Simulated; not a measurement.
# ZrRhF6, PBE +U: a self-consistent calculation at fixed positions

Program: an electronic-structure code (development build), plane waves with its own PAW datasets. The cell is a known structure type with other elements put in, then strained and with its atoms displaced. It was generated, and needn't be a real material.

## Input

Lengths are in Å, energies in eV and positions fractional. Keys for the starting density, mixing and convergence are left out.

```yaml
crystal:
  lattice:
    - [2.68099, 4.386241, -0.003946]
    - [-2.541823, 4.305893, 0.049857]
    - [-0.094827, -2.873514, 4.673148]
  atoms:
    - { symbol: Zr, position: [0.498342, 0.497957, 0.506608] }
    - { symbol: Rh, position: [0.999061, 0.994195, 0.978774] }
    - { symbol: F, position: [0.226074, 0.917179, 0.76061] }
    - { symbol: F, position: [0.650867, 0.224069, 0.77308] }
    - { symbol: F, position: [0.876037, 0.651366, 0.751614] }
    - { symbol: F, position: [0.778824, 0.11931, 0.256342] }
    - { symbol: F, position: [0.370806, 0.764636, 0.241886] }
    - { symbol: F, position: [0.102776, 0.373195, 0.234166] }
kpoints:
  mp_grid: { grid: [4, 4, 4], shift: [0.5, 0.0, 0.5] }
magnetization:
  spin_polarized: true
  magnetic_field: 77.8
scf:
  occupations: { method: fermi_dirac, width: 0.051 }
hamiltonian:
  pseudopotentials: { kind: paw }
  xc: pbe
  hubbard:
    projectors: all-electron-ortho-atomic
    sites: [{ species: Rh, l: d, u: 1.87, j: 0.57 }]
basis:
  ecutwfc: 420
```

## Result

- Free energy: -15438.0994 eV per cell, -1929.7624 eV per atom (its zero depends on the PAW datasets)
- Energy extrapolated to zero smearing: -15438.0874 eV per cell
- Valence electrons: 71
- k-points at the start of the run: 32
- Spin: collinear
- Total spin moment of the cell: about 1.0 μB

Electrons near each atom are the smooth valence density's integral over a sphere (radii in Å: Zr 1.40, Rh 1.40, F 0.96). The spheres may overlap, only waves up to 11 Å⁻¹ are summed, and the values aren't ionic charges. The spin moments are the program's own, from other spheres that don't overlap.

| Atom | Electrons | Spin moment, μB |
|---|---|---|
| Zr 1 | 10.15 | 0.22 |
| Rh 2 | 17.62 | 0.34 |
| F 3 | 6.80 | 0.01 |
| F 4 | 6.87 | 0.00 |
| F 5 | 6.84 | 0.01 |
| F 6 | 6.74 | 0.01 |
| F 7 | 6.76 | 0.01 |
| F 8 | 6.76 | 0.01 |

Eigenvalues of the Hubbard occupation matrices (spin up; spin down):

- Rh 2 4d: 0.43 0.56 0.98 0.98 0.99; 0.27 0.28 0.98 0.98 0.99

Long-wave Fourier components of the smooth valence density, as its integral over the cell times exp(-iG·r), in electrons:

| h k l | d, Å | Re | Im |
|---|---|---|---|
| 0 0 1 | 4.688 | 7.27 | 2.03 |
| 1 0 0 | 4.303 | 8.82 | 1.13 |
| 0 1 0 | 4.239 | 8.82 | -0.09 |
| 1 1 -1 | 4.138 | 7.77 | -0.91 |
| 1 0 -1 | 3.835 | 24.5 | -1.67 |
| 1 1 0 | 3.714 | 24.2 | -0.60 |
| 0 1 -1 | 3.700 | 23.4 | -3.26 |
| 0 1 1 | 2.781 | 11.3 | 2.72 |
| 1 0 1 | 2.763 | 10.5 | 0.77 |
| 1 1 -2 | 2.719 | 11.9 | -2.80 |
| 1 -1 0 | 2.610 | 1.50 | 0.14 |
| 2 1 -1 | 2.567 | -0.20 | 0.30 |
| 1 2 -1 | 2.499 | -0.45 | 0.91 |
| 1 0 -2 | 2.404 | 2.96 | -2.50 |

This state isn't known to be the ground state.
